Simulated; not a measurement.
# In2Mg2, a composed functional: a self-consistent calculation at fixed positions

Program: an electronic-structure code (development build), plane waves with its own PAW datasets. The cell is a known structure type with other elements put in, then strained and with its atoms displaced. It was generated, and needn't be a real material.

## Input

Lengths are in Å, energies in eV and positions fractional. Keys for the starting density, mixing and convergence are left out.

```yaml
crystal:
  lattice:
    - [4.919952, -0.000803, -0.08792]
    - [-0.000971, 6.002122, -0.10237]
    - [-0.062634, -0.088989, 5.240096]
  atoms:
    - { symbol: In, position: [0.96717, 0.167284, 0.240157] }
    - { symbol: In, position: [0.930505, 0.767041, 0.753221] }
    - { symbol: Mg, position: [0.483125, 0.644158, 0.195722] }
    - { symbol: Mg, position: [0.480747, 0.339223, 0.706054] }
kpoints:
  mp_grid: { grid: [4, 3, 4], shift: [0.5, 0.0, 0.5] }
magnetization:
  spin_polarized: false
scf:
  occupations: { method: fermi_dirac }
  lower_state_search: "off"
hamiltonian:
  pseudopotentials: { kind: paw }
  xc:
    exchange: { pbe: { weight: 1.0, kappa: 0.458, mu: 0.2459 } }
    correlation: pbe
basis:
  ecutwfc: 420
```

## Result

- Free energy: -15055.3205 eV per cell, -3763.8301 eV per atom (its zero depends on the PAW datasets)
- Energy extrapolated to zero smearing: -15055.2778 eV per cell
- Valence electrons: 46
- k-points at the start of the run: 24
- Spin: not polarised

Electrons near each atom are the smooth valence density's integral over a sphere (radii in Å: In 1.40, Mg 1.40). The spheres may overlap, only waves up to 11 Å⁻¹ are summed, and the values aren't ionic charges.

| Atom | Electrons |
|---|---|
| In 1 | 11.25 |
| In 2 | 11.27 |
| Mg 3 | 8.68 |
| Mg 4 | 8.68 |

Long-wave Fourier components of the smooth valence density, as the integral over the cell of the density times exp(-iG·r), in electrons:

| h k l | d, Å | Re | Im |
|---|---|---|---|
| 0 1 0 | 6.000 | -3.51 | 0.88 |
| 0 0 1 | 5.236 | 1.40 | 0.19 |
| 1 0 0 | 4.918 | 2.72 | 4.58 |
| 0 1 -1 | 4.013 | 4.85 | 6.65 |
| 0 1 1 | 3.880 | -5.03 | 0.55 |
| 1 -1 0 | 3.806 | 16.4 | 1.40 |
| 1 1 0 | 3.802 | 11.7 | 3.21 |
| 1 0 -1 | 3.639 | 1.98 | 0.93 |
| 1 0 1 | 3.533 | -1.55 | -0.58 |
| 1 1 -1 | 3.144 | 25.4 | 5.74 |
| 1 -1 -1 | 3.081 | -24.5 | 1.48 |
| 1 -1 1 | 3.076 | 25.1 | 6.20 |
| 1 1 1 | 3.013 | -22.5 | -12.8 |
| 0 2 0 | 3.000 | -15.8 | -5.36 |

This state isn't known to be the ground state.
